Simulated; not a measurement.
# Y2GeZn, PBE: a self-consistent calculation at fixed positions

Program: an electronic-structure code (development build), plane waves with its own PAW datasets. The cell is a known structure type with other elements put in, then strained and with its atoms displaced. It was generated, and needn't be a real material.

## Input

Lengths are in Å, energies in eV and positions fractional. Keys for the starting density, mixing and convergence are left out.

```yaml
crystal:
  lattice:
    - [0.01785, 3.541789, 3.718367]
    - [3.61612, -0.028143, 3.76436]
    - [3.630261, 3.601923, -0.042283]
  atoms:
    - { symbol: "Y", position: [0.231523, 0.279695, 0.233967] }
    - { symbol: "Y", position: [0.732496, 0.750742, 0.759887] }
    - { symbol: Ge, position: [0.028781, 0.013705, 0.972393] }
    - { symbol: Zn, position: [0.505505, 0.501887, 0.476045] }
kpoints:
  mp_grid: { grid: [4, 4, 4], shift: [0.5, 0.0, 0.0] }
magnetization:
  spin_polarized: false
scf:
  occupations: { method: fermi_dirac }
  lower_state_search: "off"
hamiltonian:
  pseudopotentials: { kind: paw }
  xc: pbe
basis:
  ecutwfc: 420
```

## Result

- Free energy: -15313.3696 eV per cell, -3828.3424 eV per atom (its zero depends on the PAW datasets)
- Energy extrapolated to zero smearing: -15313.3183 eV per cell
- Valence electrons: 48
- k-points at the start of the run: 32
- Spin: not polarised

Electrons near each atom are the smooth valence density's integral over a sphere (radii in Å: Y 1.40, Ge 1.40, Zn 1.40). The spheres may overlap, only waves up to 11 Å⁻¹ are summed, and the values aren't ionic charges.

| Atom | Electrons |
|---|---|
| Y 1 | 8.86 |
| Y 2 | 8.87 |
| Ge 3 | 12.82 |
| Zn 4 | 11.15 |

Long-wave Fourier components of the smooth valence density, as its integral over the cell times exp(-iG·r), in electrons:

| h k l | d, Å | Re | Im |
|---|---|---|---|
| 0 0 1 | 4.261 | 2.70 | 0.50 |
| 0 1 0 | 4.238 | 0.17 | -0.73 |
| 1 1 1 | 4.197 | 1.64 | -2.07 |
| 1 0 0 | 4.169 | 1.38 | -1.67 |
| 1 1 0 | 3.762 | 6.88 | -3.58 |
| 0 1 1 | 3.614 | 7.28 | 3.21 |
| 1 0 1 | 3.585 | 7.50 | -0.67 |
| 0 1 -1 | 2.627 | 24.9 | -4.54 |
| 1 2 1 | 2.608 | 25.0 | -1.38 |
| 1 0 -1 | 2.605 | 24.5 | -3.69 |
| 2 1 1 | 2.565 | 24.4 | -0.57 |
| 1 1 2 | 2.557 | 24.5 | 3.10 |
| 1 -1 0 | 2.534 | 24.4 | 0.72 |
| 1 1 -1 | 2.266 | -0.84 | -2.07 |

This state isn't known to be the ground state.
